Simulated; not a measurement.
# BiSi2Mn2, a composed functional: a self-consistent calculation at fixed positions

Program: an electronic-structure code (development build), plane waves with its own PAW datasets. The cell is disordered. It was generated, and needn't be a real material.

## Input

Lengths are in Å, energies in eV and positions fractional. Keys for the starting density, mixing and convergence are left out.

```yaml
crystal:
  lattice:
    - [4.868968, 0.212579, -1.041448]
    - [-0.458917, 4.830072, 0.125772]
    - [-0.666713, -0.41248, 4.042376]
  atoms:
    - { symbol: Bi, position: [0.677558, 0.293486, 0.788152] }
    - { symbol: Si, position: [0.315029, 0.321398, 0.138717] }
    - { symbol: Si, position: [0.041759, 0.917749, 0.797818] }
    - { symbol: Mn, position: [0.331144, 0.805988, 0.433898] }
    - { symbol: Mn, position: [0.73242, 0.810052, 0.144968] }
kpoints:
  mp_grid: { grid: [4, 4, 5], shift: [0.0, 0.5, 0.5] }
magnetization:
  spin_polarized: false
scf:
  occupations: { method: fermi_dirac }
  lower_state_search: "off"
hamiltonian:
  pseudopotentials: { kind: paw }
  xc: { exchange: { slater: 0.57, rpbe: 0.43 }, correlation: pbe }
basis:
  ecutwfc: 420
```

## Result

- Free energy: -21098.9970 eV per cell, -4219.7994 eV per atom (its zero depends on the PAW datasets)
- Energy extrapolated to zero smearing: -21098.8509 eV per cell
- Valence electrons: 53
- k-points at the start of the run: 40
- Spin: not polarised

Electrons near each atom are the smooth valence density's integral over a sphere (radii in Å: Bi 1.40, Si 1.40, Mn 1.40). The spheres may overlap, only waves up to 11 Å⁻¹ are summed, and the values aren't ionic charges.

| Atom | Electrons |
|---|---|
| Bi 1 | 13.02 |
| Si 2 | 3.31 |
| Si 3 | 3.44 |
| Mn 4 | 14.41 |
| Mn 5 | 14.36 |

Long-wave Fourier components of the smooth valence density, as its integral over the cell times exp(-iG·r), in electrons:

| h k l | d, Å | Re | Im |
|---|---|---|---|
| 0 1 0 | 4.828 | 7.17 | 12.1 |
| 1 0 0 | 4.619 | -11.1 | 8.72 |
| 0 0 1 | 3.815 | 0.42 | -4.25 |
| 1 0 -1 | 3.692 | 7.51 | 16.0 |
| 1 -1 0 | 3.485 | -5.40 | 0.01 |
| 1 1 0 | 3.207 | 5.29 | -2.58 |
| 0 1 -1 | 3.126 | -19.7 | -0.04 |
| 1 1 -1 | 2.957 | -8.52 | -4.20 |
| 1 -1 -1 | 2.910 | 4.20 | 8.67 |
| 0 1 1 | 2.877 | 15.9 | -10.3 |
| 1 0 1 | 2.517 | 0.94 | 14.4 |
| 0 2 0 | 2.414 | -18.3 | 15.6 |
| 2 0 -1 | 2.413 | -8.59 | -14.6 |
| 1 -1 1 | 2.331 | 19.3 | -6.40 |

This state isn't known to be the ground state.
